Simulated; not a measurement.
# CaHfO3, r2SCAN: a self-consistent calculation at fixed positions

Program: an electronic-structure code (development build), plane waves with its own PAW datasets. The cell is a known structure type with other elements put in, at an estimated volume. It was generated, and needn't be a real material.

## Input

Lengths are in Å, energies in eV and positions fractional. Keys for the starting density, mixing and convergence are left out.

```yaml
crystal:
  lattice:
    - [3.920608, 0.0, 0.0]
    - [0.0, 3.920608, 0.0]
    - [0.0, 0.0, 3.920608]
  atoms:
    - { symbol: Ca, position: [0.0, 0.0, 0.0] }
    - { symbol: Hf, position: [0.5, 0.5, 0.5] }
    - { symbol: O, position: [0.5, 0.5, 0.0] }
    - { symbol: O, position: [0.0, 0.5, 0.5] }
    - { symbol: O, position: [0.5, 0.0, 0.5] }
kpoints:
  mp_grid: { grid: [5, 5, 5], shift: [0.0, 0.0, 0.0] }
magnetization:
  spin_polarized: false
scf:
  occupations: { method: gaussian, width: 0.0371 }
  lower_state_search: "off"
hamiltonian:
  pseudopotentials: { kind: paw }
  xc: r2scan
basis:
  ecutwfc: 500
```

## Result

- Free energy: -19269.4640 eV per cell, -3853.8928 eV per atom (its zero depends on the PAW datasets)
- Energy extrapolated to zero smearing: -19269.4640 eV per cell
- Valence electrons: 54
- k-points at the start of the run: 10
- Spin: not polarised

Electrons near each atom are the smooth valence density's integral over a sphere (radii in Å: Ca 1.40, Hf 1.40, O 0.95). The spheres may overlap, only waves up to 11 Å⁻¹ are summed, and the values aren't ionic charges.

| Atom | Electrons |
|---|---|
| Ca 1 | 8.32 |
| Hf 2 | 25.33 |
| O 3 | 5.90 |
| O 4 | 5.90 |
| O 5 | 5.90 |

Long-wave Fourier components of the smooth valence density, as the integral over the cell of the density times exp(-iG·r), in electrons:

| h k l | d, Å | Re | Im |
|---|---|---|---|
| 0 0 1 | 3.921 | -18.6 | 0.00 |
| 0 1 0 | 3.921 | -18.6 | 0.00 |
| 1 0 0 | 3.921 | -18.6 | 0.00 |
| 0 1 1 | 2.772 | 17.4 | 0.00 |
| 0 1 -1 | 2.772 | 17.4 | 0.00 |
| 1 0 1 | 2.772 | 17.4 | 0.00 |
| 1 0 -1 | 2.772 | 17.4 | 0.00 |
| 1 1 0 | 2.772 | 17.4 | 0.00 |
| 1 -1 0 | 2.772 | 17.4 | 0.00 |
| 1 1 1 | 2.264 | 1.08 | 0.00 |
| 1 1 -1 | 2.264 | 1.08 | 0.00 |
| 1 -1 1 | 2.264 | 1.08 | 0.00 |
| 1 -1 -1 | 2.264 | 1.08 | 0.00 |
| 0 0 2 | 1.960 | 24.4 | 0.00 |

This state isn't known to be the ground state.
